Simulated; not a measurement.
# MnBe15S16, LDA +U: a self-consistent calculation at fixed positions

Program: an electronic-structure code (development build), plane waves with its own PAW datasets. The cell is a crystal's, with a point defect. It was generated, and needn't be a real material.

## Input

Lengths are in Å, energies in eV and positions fractional. Keys for the starting density, mixing and convergence are left out.

```yaml
crystal:
  lattice:
    - [-4.86510583, 4.86510583, 4.86510583]
    - [4.86510583, -4.86510583, 4.86510583]
    - [4.86510583, 4.86510583, -4.86510583]
  atoms:
    - { symbol: Mn, position: [0.0, 0.0, 0.0], spin: 5.0 }
    - { symbol: Be, position: [0.0, 0.25, 0.75] }
    - { symbol: Be, position: [0.0, 0.5, 0.5] }
    - { symbol: Be, position: [0.0, 0.75, 0.25] }
    - { symbol: Be, position: [0.25, 0.0, 0.75] }
    - { symbol: Be, position: [0.25, 0.25, 0.5] }
    - { symbol: Be, position: [0.25, 0.5, 0.25] }
    - { symbol: Be, position: [0.25, 0.75, 0.0] }
    - { symbol: Be, position: [0.5, 0.0, 0.5] }
    - { symbol: Be, position: [0.5, 0.25, 0.25] }
    - { symbol: Be, position: [0.5, 0.5, 0.0] }
    - { symbol: Be, position: [0.5, 0.75, 0.75] }
    - { symbol: Be, position: [0.75, 0.0, 0.25] }
    - { symbol: Be, position: [0.75, 0.25, 0.0] }
    - { symbol: Be, position: [0.75, 0.5, 0.75] }
    - { symbol: Be, position: [0.75, 0.75, 0.5] }
    - { symbol: S, position: [0.255423688, 0.255423688, 0.255423688] }
    - { symbol: S, position: [0.25, 0.5, 0.0] }
    - { symbol: S, position: [0.25, 0.75, 0.75] }
    - { symbol: S, position: [0.25, 0.0, 0.5] }
    - { symbol: S, position: [0.5, 0.25, 0.0] }
    - { symbol: S, position: [0.5, 0.5, 0.75] }
    - { symbol: S, position: [0.5, 0.75, 0.5] }
    - { symbol: S, position: [0.5, 0.0, 0.25] }
    - { symbol: S, position: [0.75, 0.25, 0.75] }
    - { symbol: S, position: [0.75, 0.5, 0.5] }
    - { symbol: S, position: [0.75, 0.75, 0.25] }
    - { symbol: S, position: [0.744576312, 0.0, 0.0] }
    - { symbol: S, position: [0.0, 0.25, 0.5] }
    - { symbol: S, position: [0.0, 0.5, 0.25] }
    - { symbol: S, position: [0.0, 0.744576312, 0.0] }
    - { symbol: S, position: [0.0, 0.0, 0.744576312] }
kpoints:
  mp_grid: { grid: [3, 3, 3], shift: [0.5, 0.5, 0.5] }
magnetization:
  spin_polarized: true
scf:
  occupations: { method: fermi_dirac }
hamiltonian:
  pseudopotentials: { kind: paw }
  xc: lda
  hubbard:
    projectors: all-electron-ortho-atomic
    sites: [{ species: Mn, l: d, u_eff: 5.45 }]
basis:
  ecutwfc: 420
```

## Result

- Free energy: -19108.6410 eV per cell, -597.1450 eV per atom (its zero depends on the PAW datasets)
- Energy extrapolated to zero smearing: -19108.6410 eV per cell
- Valence electrons: 141
- k-points at the start of the run: 4
- Spin: collinear
- Total spin moment of the cell: about 5.0 μB

Electrons near each atom are the smooth valence density's integral over a sphere (radii in Å: Mn 1.40, Be 1.31, S 1.32). The spheres may overlap, only waves up to 11 Å⁻¹ are summed, and the values aren't ionic charges. The spin moments are the program's own, from other spheres that don't overlap.

| Atom | Electrons | Spin moment, μB |
|---|---|---|
| Mn 1 | 15.08 | 3.81 |
| Be 2 | 2.40 | 0.01 |
| Be 3 | 2.39 | 0.00 |
| Be 4 | 2.40 | 0.01 |
| Be 5 | 2.40 | 0.01 |
| Be 6 | 2.40 | 0.01 |
| Be 7 | 2.40 | 0.01 |
| Be 8 | 2.40 | 0.01 |
| Be 9 | 2.39 | 0.00 |
| Be 10 | 2.40 | 0.01 |
| Be 11 | 2.39 | 0.00 |
| Be 12 | 2.40 | 0.01 |
| Be 13 | 2.40 | 0.01 |
| Be 14 | 2.40 | 0.01 |
| Be 15 | 2.40 | 0.01 |
| Be 16 | 2.40 | 0.01 |
| S 17 | 5.69 | 0.02 |
| S 18 | 5.55 | 0.00 |
| S 19 | 5.55 | 0.00 |
| S 20 | 5.55 | 0.00 |
| S 21 | 5.55 | 0.00 |
| S 22 | 5.55 | 0.00 |
| S 23 | 5.55 | 0.00 |
| S 24 | 5.55 | 0.00 |
| S 25 | 5.55 | 0.00 |
| S 26 | 5.55 | 0.00 |
| S 27 | 5.55 | 0.00 |
| S 28 | 5.69 | 0.02 |
| S 29 | 5.55 | 0.00 |
| S 30 | 5.55 | 0.00 |
| S 31 | 5.69 | 0.02 |
| S 32 | 5.69 | 0.02 |

Eigenvalues of the Hubbard occupation matrices (spin up; spin down):

- Mn 1 3d: 0.98 0.98 0.98 0.99 0.99; 0.04 0.04 0.14 0.14 0.14

Long-wave Fourier components of the smooth valence density, as its integral over the cell times exp(-iG·r), in electrons:

| h k l | d, Å | Re | Im |
|---|---|---|---|
| 0 1 -1 | 6.880 | 11.8 | 0.00 |
| 0 0 1 | 6.880 | 11.8 | 0.00 |
| 0 1 0 | 6.880 | 11.8 | 0.00 |
| 1 0 0 | 6.880 | 11.8 | 0.00 |
| 1 0 -1 | 6.880 | 11.8 | 0.00 |
| 1 -1 0 | 6.880 | 11.8 | 0.00 |
| 1 1 -1 | 4.865 | 10.9 | 0.00 |
| 1 -1 1 | 4.865 | 10.9 | 0.00 |
| 1 -1 -1 | 4.865 | 10.9 | 0.00 |
| 0 2 -1 | 3.972 | 10.7 | -0.29 |
| 1 0 1 | 3.972 | 10.7 | 0.29 |
| 0 1 -2 | 3.972 | 10.7 | 0.29 |
| 1 1 0 | 3.972 | 10.7 | 0.29 |
| 1 1 -2 | 3.972 | 10.7 | 0.29 |

This state isn't known to be the ground state.
